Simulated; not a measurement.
# Cs2Mn2Hg2Se6, r2SCAN: a self-consistent calculation at fixed positions

Program: an electronic-structure code (development build), plane waves with its own PAW datasets. The cell is a known structure type with other elements put in, then strained and with its atoms displaced. It was generated, and needn't be a real material.

## Input

Lengths are in Å, energies in eV and positions fractional. Keys for the starting density, mixing and convergence are left out.

```yaml
crystal:
  lattice:
    - [4.046838, 0.008892, -0.039038]
    - [2.006912, -7.706565, -0.053458]
    - [0.101458, -0.047516, -10.434108]
  atoms:
    - { symbol: Cs, position: [0.730624, 0.497222, 0.736999] }
    - { symbol: Cs, position: [0.221892, 0.510422, 0.243642] }
    - { symbol: Mn, position: [0.981173, 0.980754, 0.995321] }
    - { symbol: Mn, position: [0.958471, 0.015309, 0.501738] }
    - { symbol: Hg, position: [0.434953, 0.084034, 0.753917] }
    - { symbol: Hg, position: [0.554686, 0.904265, 0.239285] }
    - { symbol: Se, position: [0.367936, 0.23635, 0.946066] }
    - { symbol: Se, position: [0.642303, 0.738697, 0.447161] }
    - { symbol: Se, position: [0.594963, 0.733186, 0.046628] }
    - { symbol: Se, position: [0.41272, 0.219968, 0.551992] }
    - { symbol: Se, position: [0.081452, 0.864488, 0.741408] }
    - { symbol: Se, position: [0.97518, 0.114054, 0.241535] }
kpoints:
  mp_grid: { grid: [5, 3, 2], shift: [0.5, 0.0, 0.0] }
magnetization:
  spin_polarized: false
scf:
  occupations: { method: fermi_dirac }
  lower_state_search: "off"
hamiltonian:
  pseudopotentials: { kind: paw }
  xc: r2scan
basis:
  ecutwfc: 500
```

## Result

- Free energy: -79704.5673 eV per cell, -6642.0473 eV per atom (its zero depends on the PAW datasets)
- Energy extrapolated to zero smearing: -79704.2841 eV per cell
- Valence electrons: 184
- k-points at the start of the run: 16
- Spin: not polarised

Electrons near each atom are the smooth valence density's integral over a sphere (radii in Å: Cs 1.40, Mn 1.40, Hg 1.40, Se 1.40). The spheres may overlap, only waves up to 11 Å⁻¹ are summed, and the values aren't ionic charges.

| Atom | Electrons |
|---|---|
| Cs 1 | 6.71 |
| Cs 2 | 6.71 |
| Mn 3 | 13.82 |
| Mn 4 | 13.96 |
| Hg 5 | 18.93 |
| Hg 6 | 18.83 |
| Se 7 | 15.10 |
| Se 8 | 15.00 |
| Se 9 | 15.06 |
| Se 10 | 15.17 |
| Se 11 | 15.06 |
| Se 12 | 15.05 |

Long-wave Fourier components of the smooth valence density, as its integral over the cell times exp(-iG·r), in electrons:

| h k l | d, Å | Re | Im |
|---|---|---|---|
| 0 0 1 | 10.432 | 1.54 | 1.16 |
| 0 1 0 | 7.711 | 66.8 | 3.55 |
| 0 1 1 | 6.228 | 17.0 | 4.22 |
| 0 1 -1 | 6.174 | -17.5 | 0.28 |
| 0 0 2 | 5.216 | -2.46 | -4.19 |
| 0 1 2 | 4.339 | -8.21 | -3.27 |
| 0 1 -2 | 4.303 | -10.5 | 0.69 |
| 1 0 0 | 3.918 | -18.5 | 0.48 |
| 1 1 0 | 3.909 | -17.1 | -2.45 |
| 0 2 0 | 3.855 | -4.39 | -10.1 |
| 1 0 1 | 3.688 | 19.1 | -9.02 |
| 1 1 1 | 3.686 | -19.0 | -2.43 |
| 1 0 -1 | 3.648 | -21.4 | -3.88 |
| 1 1 -1 | 3.636 | 19.0 | -4.46 |

This state isn't known to be the ground state.
